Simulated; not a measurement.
# Li5GeO5Zn, r2SCAN: a self-consistent calculation at fixed positions

Program: an electronic-structure code (development build), plane waves with its own PAW datasets. The cell is a crystal's, with a point defect. It was generated, and needn't be a real material.

## Input

Lengths are in Å, energies in eV and positions fractional. Keys for the starting density, mixing and convergence are left out.

```yaml
crystal:
  lattice:
    - [2.544903, 4.335178, -0.011018]
    - [2.690403, -4.419629, 0.082768]
    - [1.730567, 0.021692, -4.727238]
  atoms:
    - { symbol: Li, position: [0.663617, 0.317056, 0.001369] }
    - { symbol: Li, position: [0.342582, 0.672078, 0.003736] }
    - { symbol: Li, position: [0.822017, 0.185426, 0.504356] }
    - { symbol: Li, position: [0.183017, 0.820007, 0.499409] }
    - { symbol: Ge, position: [0.61771, 0.908942, 0.237947] }
    - { symbol: O, position: [0.076493, 0.379938, 0.763908] }
    - { symbol: O, position: [0.381649, 0.089944, 0.752778] }
    - { symbol: O, position: [0.930008, 0.614832, 0.241672] }
    - { symbol: O, position: [0.778443, 0.773589, 0.77891] }
    - { symbol: O, position: [0.22262, 0.228411, 0.228444] }
    - { symbol: Li, position: [0.514647, 0.517493, 0.488887] }
    - { symbol: Zn, position: [0.001619, 0.001438, 0.003752] }
kpoints:
  mp_grid: { grid: [4, 4, 4], shift: [0.5, 0.5, 0.0] }
magnetization:
  spin_polarized: false
scf:
  occupations: { method: fermi_dirac, width: 0.1251 }
  lower_state_search: "off"
hamiltonian:
  pseudopotentials: { kind: paw }
  xc: r2scan
basis:
  ecutwfc: 500
```

## Result

- Free energy: -11491.6706 eV per cell, -957.6392 eV per atom (its zero depends on the PAW datasets)
- Energy extrapolated to zero smearing: -11491.5422 eV per cell
- Valence electrons: 71
- k-points at the start of the run: 32
- Spin: not polarised

Electrons near each atom are the smooth valence density's integral over a sphere (radii in Å: Li 1.40, Ge 1.40, O 0.95, Zn 1.40). The spheres may overlap, only waves up to 11 Å⁻¹ are summed, and the values aren't ionic charges.

| Atom | Electrons |
|---|---|
| Li 1 | 3.52 |
| Li 2 | 3.65 |
| Li 3 | 3.50 |
| Li 4 | 3.52 |
| Ge 5 | 13.45 |
| O 6 | 5.59 |
| O 7 | 5.62 |
| O 8 | 5.61 |
| O 9 | 5.59 |
| O 10 | 5.60 |
| Li 11 | 3.65 |
| Zn 12 | 13.30 |

Long-wave Fourier components of the smooth valence density, as its integral over the cell times exp(-iG·r), in electrons:

| h k l | d, Å | Re | Im |
|---|---|---|---|
| 0 0 1 | 4.750 | 11.2 | -6.55 |
| 1 -1 0 | 4.375 | 9.18 | 6.11 |
| 0 1 0 | 4.372 | 15.0 | 3.19 |
| 1 0 0 | 4.232 | 6.13 | 3.89 |
| 0 1 1 | 3.796 | 13.7 | -4.39 |
| 1 0 1 | 3.755 | 12.7 | 4.45 |
| 1 -1 1 | 3.252 | 14.0 | 2.16 |
| 1 -1 -1 | 3.185 | 2.51 | -0.26 |
| 0 1 -1 | 2.841 | 2.26 | 4.23 |
| 1 0 -1 | 2.780 | 2.02 | -3.01 |
| 1 1 1 | 2.566 | 5.31 | 5.06 |
| 1 -2 0 | 2.554 | 7.91 | 4.24 |
| 2 -1 0 | 2.471 | 2.41 | -4.20 |
| 1 1 0 | 2.469 | -11.1 | 0.32 |

This state isn't known to be the ground state.
